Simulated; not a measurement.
# LaO5NH3, LDA: a self-consistent calculation at fixed positions

Program: an electronic-structure code (development build), plane waves with its own PAW datasets. The system is an isolated atom, molecule or cluster in a periodic box.

## Input

Lengths are in Å, energies in eV and positions fractional. Keys for the starting density, mixing and convergence are left out.

```yaml
crystal:
  lattice:
    - [14.547624, 0.0, 0.0]
    - [0.0, 13.749606, 0.0]
    - [0.0, 0.0, 13.352856]
  atoms:
    - { symbol: La, position: [0.458099495, 0.499983342, 0.496288411] }
    - { symbol: O, position: [0.432845199, 0.665581137, 0.426194021] }
    - { symbol: O, position: [0.550285769, 0.457706715, 0.344355368] }
    - { symbol: O, position: [0.495121707, 0.334418863, 0.568975724] }
    - { symbol: O, position: [0.37918028, 0.544191599, 0.655644632] }
    - { symbol: O, position: [0.316074118, 0.437357266, 0.421565707] }
    - { symbol: "N", position: [0.623950923, 0.570992562, 0.581007747] }
    - { symbol: H, position: [0.683925882, 0.564599615, 0.535021684] }
    - { symbol: H, position: [0.614334864, 0.642833093, 0.606756951] }
    - { symbol: H, position: [0.642865333, 0.53273808, 0.645702654] }
kpoints:
  mp_grid: { grid: [1, 1, 1], shift: [0.0, 0.0, 0.0] }
magnetization:
  spin_polarized: true
scf:
  occupations: { method: gaussian, width: 0.015 }
hamiltonian:
  pseudopotentials: { kind: paw }
  xc: lda
basis:
  ecutwfc: 420
```

## Result

- Free energy: -9254.5445 eV per cell, -925.4545 eV per atom (its zero depends on the PAW datasets)
- Energy extrapolated to zero smearing: -9254.5427 eV per cell
- Valence electrons: 49
- k-points at the start of the run: 1
- Spin: collinear
- Total spin moment of the cell: about 7.0 μB

Electrons near each atom are the smooth valence density's integral over a sphere (radii in Å: La 1.40, O 0.95, N 1.02, H 0.66). The spheres may overlap, only waves up to 11 Å⁻¹ are summed, and the values aren't ionic charges. The spin moments are the program's own, from other spheres that don't overlap.

| Atom | Electrons | Spin moment, μB |
|---|---|---|
| La 1 | 8.12 | 0.01 |
| O 2 | 5.18 | 1.32 |
| O 3 | 5.18 | 1.33 |
| O 4 | 5.17 | 1.36 |
| O 5 | 5.18 | 1.32 |
| O 6 | 5.19 | 1.31 |
| N 7 | 5.33 | 0.00 |
| H 8 | 0.85 | 0.00 |
| H 9 | 0.87 | 0.00 |
| H 10 | 0.89 | 0.00 |

Long-wave Fourier components of the smooth valence density, as its integral over the cell times exp(-iG·r), in electrons:

| h k l | d, Å | Re | Im |
|---|---|---|---|
| 1 0 0 | 14.548 | -38.9 | -7.55 |
| 0 1 0 | 13.750 | -39.9 | 1.09 |
| 0 0 1 | 13.353 | -39.2 | 0.57 |
| 1 1 0 | 9.993 | 30.2 | 5.54 |
| 1 -1 0 | 9.993 | 32.0 | 6.73 |
| 1 0 1 | 9.837 | 29.8 | 6.01 |
| 1 0 -1 | 9.837 | 32.6 | 6.42 |
| 0 1 1 | 9.579 | 30.6 | -1.16 |
| 0 1 -1 | 9.579 | 32.4 | -0.36 |
| 1 1 1 | 8.000 | -23.2 | -5.18 |
| 1 1 -1 | 8.000 | -23.4 | -3.87 |
| 1 -1 1 | 8.000 | -24.7 | -4.86 |
| 1 -1 -1 | 8.000 | -26.7 | -6.06 |
| 2 0 0 | 7.274 | 17.6 | 8.58 |

This state isn't known to be the ground state.
